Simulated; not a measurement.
# Li4P4Na2In2, a composed functional: a self-consistent calculation at fixed positions

Program: an electronic-structure code (development build), plane waves with its own PAW datasets. The cell is a known structure type with other elements put in, at an estimated volume. It was generated, and needn't be a real material.

## Input

Lengths are in Å, energies in eV and positions fractional. Keys for the starting density, mixing and convergence are left out.

```yaml
crystal:
  lattice:
    - [0.0, 0.0, 5.785075]
    - [5.803931, 0.0, 0.0]
    - [2.901965, 6.50152, -2.892537]
  atoms:
    - { symbol: Li, position: [0.82266, 0.41528, 0.64532] }
    - { symbol: Li, position: [0.17734, 0.58472, 0.35468] }
    - { symbol: Li, position: [0.67734, 0.0606, 0.35468] }
    - { symbol: Li, position: [0.32266, 0.9394, 0.64532] }
    - { symbol: P, position: [0.59868, 0.6155, 0.19736] }
    - { symbol: P, position: [0.40132, 0.3845, 0.80264] }
    - { symbol: P, position: [0.90132, 0.81286, 0.80264] }
    - { symbol: P, position: [0.09868, 0.18714, 0.19736] }
    - { symbol: Na, position: [0.25, 0.0, 0.0] }
    - { symbol: Na, position: [0.75, 0.0, 0.0] }
    - { symbol: In, position: [0.75, 0.5, 0.0] }
    - { symbol: In, position: [0.25, 0.5, 0.0] }
kpoints:
  mp_grid: { grid: [4, 4, 3], shift: [0.0, 0.5, 0.0] }
magnetization:
  spin_polarized: false
scf:
  occupations: { method: fermi_dirac }
  lower_state_search: "off"
hamiltonian:
  pseudopotentials: { kind: paw }
  xc:
    exchange: { pbe: { weight: 1.0, kappa: 0.972, mu: 0.1295 } }
    correlation: lyp
basis:
  ecutwfc: 420
```

## Result

- Free energy: -17760.8878 eV per cell, -1480.0740 eV per atom (its zero depends on the PAW datasets)
- Energy extrapolated to zero smearing: -17760.8876 eV per cell
- Valence electrons: 76
- k-points at the start of the run: 24
- Spin: not polarised

Electrons near each atom are the smooth valence density's integral over a sphere (radii in Å: Li 1.40, P 1.39, Na 1.40, In 1.40). The spheres may overlap, only waves up to 11 Å⁻¹ are summed, and the values aren't ionic charges.

| Atom | Electrons |
|---|---|
| Li 1 | 2.39 |
| Li 2 | 2.39 |
| Li 3 | 2.39 |
| Li 4 | 2.39 |
| P 5 | 4.89 |
| P 6 | 4.89 |
| P 7 | 4.89 |
| P 8 | 4.89 |
| Na 9 | 8.78 |
| Na 10 | 8.78 |
| In 11 | 12.28 |
| In 12 | 12.28 |

Long-wave Fourier components of the smooth valence density, as its integral over the cell times exp(-iG·r), in electrons:

| h k l | d, Å | Re | Im |
|---|---|---|---|
| 0 0 1 | 6.502 | 38.3 | 0.00 |
| 0 1 0 | 5.300 | -7.73 | 0.00 |
| 0 1 1 | 5.300 | -7.73 | 0.00 |
| 0 1 -1 | 3.473 | -2.57 | 0.00 |
| 0 1 2 | 3.473 | -2.57 | 0.00 |
| 1 -1 0 | 3.466 | 3.13 | 0.00 |
| 1 1 1 | 3.466 | -3.13 | 0.00 |
| 1 1 -1 | 3.466 | 3.13 | 0.00 |
| 1 -1 -2 | 3.466 | -3.13 | 0.00 |
| 0 0 2 | 3.251 | 21.2 | 0.00 |
| 0 2 1 | 2.902 | 14.7 | 0.00 |
| 2 0 -1 | 2.893 | -13.7 | 0.00 |
| 0 2 0 | 2.650 | 28.4 | 0.00 |
| 0 2 2 | 2.650 | 28.4 | 0.00 |

This state isn't known to be the ground state.
